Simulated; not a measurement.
# Si4Sm2Ag4, RPBE +U: a self-consistent calculation at fixed positions

Program: an electronic-structure code (development build), plane waves with its own PAW datasets. The cell is a slab in vacuum. It was generated, and needn't be a real material.

## Input

Lengths are in Å, energies in eV and positions fractional. Keys for the starting density, mixing and convergence are left out.

```yaml
crystal:
  lattice:
    - [4.147512, 0.0, 0.0]
    - [-0.011053, 4.156874, 0.0]
    - [0.0, 0.0, 20.294353]
  atoms:
    - { symbol: Si, position: [0.43966, 0.42591, 0.033591] }
    - { symbol: Si, position: [0.940259, 0.936951, 0.299513] }
    - { symbol: Si, position: [0.937406, 0.928828, 0.16222] }
    - { symbol: Si, position: [0.446487, 0.432406, 0.428326] }
    - { symbol: Sm, position: [0.450822, 0.451843, 0.229234] }
    - { symbol: Sm, position: [0.962555, 0.947521, 0.493175] }
    - { symbol: Ag, position: [0.937401, 0.446356, 0.096074] }
    - { symbol: Ag, position: [0.44416, 0.943906, 0.36146] }
    - { symbol: Ag, position: [0.46318, 0.936695, 0.098652] }
    - { symbol: Ag, position: [0.948779, 0.445741, 0.363724] }
kpoints:
  mp_grid: { grid: [4, 4, 1], shift: [0.0, 0.5, 0.0] }
magnetization:
  spin_polarized: false
scf:
  occupations: { method: fermi_dirac }
hamiltonian:
  pseudopotentials: { kind: paw }
  xc: rpbe
  hubbard:
    projectors: all-electron-ortho-atomic
    sites: [{ species: Sm, l: f, u_eff: 2.89 }]
basis:
  ecutwfc: 420
```

## Result

- Free energy: -49447.7519 eV per cell, -4944.7752 eV per atom (its zero depends on the PAW datasets)
- Energy extrapolated to zero smearing: -49447.6421 eV per cell
- Valence electrons: 124
- k-points at the start of the run: 8
- Spin: not polarised

Electrons near each atom are the smooth valence density's integral over a sphere (radii in Å: Si 1.40, Sm 1.40, Ag 1.40). The spheres may overlap, only waves up to 11 Å⁻¹ are summed, and the values aren't ionic charges.

| Atom | Electrons |
|---|---|
| Si 1 | 3.30 |
| Si 2 | 3.56 |
| Si 3 | 3.54 |
| Si 4 | 3.51 |
| Sm 5 | 13.72 |
| Sm 6 | 13.72 |
| Ag 7 | 18.41 |
| Ag 8 | 18.46 |
| Ag 9 | 18.42 |
| Ag 10 | 18.46 |

Eigenvalues of the Hubbard occupation matrices (for one spin):

- Sm 5 4f: 0.00 0.01 0.01 0.01 0.92 0.94 0.96
- Sm 6 4f: 0.00 0.00 0.00 0.00 0.95 0.97 0.98

Long-wave Fourier components of the smooth valence density, as the integral over the cell of the density times exp(-iG·r), in electrons:

| h k l | d, Å | Re | Im |
|---|---|---|---|
| 0 0 1 | 20.294 | -6.12 | -76.0 |
| 0 0 2 | 10.147 | 8.19 | -0.42 |
| 0 0 3 | 6.765 | 2.71 | -44.1 |
| 0 0 4 | 5.074 | -32.1 | -21.9 |
| 0 1 0 | 4.157 | -0.53 | 1.20 |
| 1 0 0 | 4.147 | -0.53 | 1.20 |
| 0 1 1 | 4.072 | -13.0 | 4.51 |
| 0 1 -1 | 4.072 | -10.1 | -11.0 |
| 1 0 1 | 4.064 | -13.7 | 7.70 |
| 1 0 -1 | 4.064 | -11.0 | -9.17 |
| 0 0 5 | 4.059 | -21.5 | 12.3 |
| 0 1 2 | 3.847 | 14.4 | 6.73 |
| 0 1 -2 | 3.847 | 14.1 | 1.79 |
| 1 0 2 | 3.839 | 17.7 | 8.28 |

This state isn't known to be the ground state. Spin polarisation was switched off, and a magnetic state may lie much lower.
